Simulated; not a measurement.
# Bi2PrBrO4, a composed functional: a self-consistent calculation at fixed positions

Program: an electronic-structure code (development build), plane waves with its own PAW datasets. The cell is strained, with displaced atoms. It was generated, and needn't be a real material.

## Input

Lengths are in Å, energies in eV and positions fractional. Keys for the starting density, mixing and convergence are left out.

```yaml
crystal:
  lattice:
    - [3.963707, 0.052317, -0.066829]
    - [0.052317, 3.878272, 0.056681]
    - [-0.156672, 0.132881, 9.454734]
  atoms:
    - { symbol: Bi, position: [0.512325, 0.512994, 0.722606] }
    - { symbol: Bi, position: [0.484096, 0.472107, 0.268141] }
    - { symbol: Pr, position: [0.01766, 0.021077, 0.999005] }
    - { symbol: Br, position: [0.012384, 0.000183, 0.504834] }
    - { symbol: O, position: [0.489808, 0.998017, 0.825635] }
    - { symbol: O, position: [0.013809, 0.47767, 0.838932] }
    - { symbol: O, position: [0.486918, 0.02553, 0.153594] }
    - { symbol: O, position: [0.008531, 0.496327, 0.159827] }
kpoints:
  mp_grid: { grid: [5, 5, 2], shift: [0.0, 0.5, 0.0] }
magnetization:
  spin_polarized: false
scf:
  occupations: { method: fermi_dirac }
  lower_state_search: "off"
hamiltonian:
  pseudopotentials: { kind: paw }
  xc:
    exchange: { pbe: { weight: 1.0, kappa: 0.535, mu: 0.1259 } }
    correlation: lyp
basis:
  ecutwfc: 420
```

## Result

- Free energy: -36214.1436 eV per cell, -4526.7680 eV per atom (its zero depends on the PAW datasets)
- Energy extrapolated to zero smearing: -36213.9014 eV per cell
- Valence electrons: 74
- k-points at the start of the run: 26
- Spin: not polarised

Electrons near each atom are the smooth valence density's integral over a sphere (radii in Å: Bi 1.40, Pr 1.40, Br 1.40, O 0.95). The spheres may overlap, only waves up to 11 Å⁻¹ are summed, and the values aren't ionic charges.

| Atom | Electrons |
|---|---|
| Bi 1 | 12.77 |
| Bi 2 | 12.83 |
| Pr 3 | 10.43 |
| Br 4 | 6.05 |
| O 5 | 5.68 |
| O 6 | 5.67 |
| O 7 | 5.71 |
| O 8 | 5.69 |

Long-wave Fourier components of the smooth valence density, as its integral over the cell times exp(-iG·r), in electrons:

| h k l | d, Å | Re | Im |
|---|---|---|---|
| 0 0 1 | 9.448 | 13.6 | 0.59 |
| 0 0 2 | 4.724 | -17.1 | -2.11 |
| 1 0 0 | 3.961 | -7.75 | -2.87 |
| 0 1 0 | 3.876 | -7.64 | -3.48 |
| 1 0 -1 | 3.698 | 7.76 | -1.16 |
| 0 1 1 | 3.623 | 3.17 | -1.18 |
| 1 0 1 | 3.609 | 4.66 | -1.38 |
| 0 1 -1 | 3.550 | 8.10 | -2.27 |
| 0 0 3 | 3.149 | -8.67 | -0.93 |
| 1 0 -2 | 3.087 | 24.1 | -1.43 |
| 0 1 2 | 3.041 | 23.6 | 0.87 |
| 1 0 2 | 2.986 | 23.9 | 1.17 |
| 0 1 -2 | 2.954 | 22.3 | 0.14 |
| 1 1 0 | 2.809 | 4.41 | -0.73 |

This state isn't known to be the ground state.
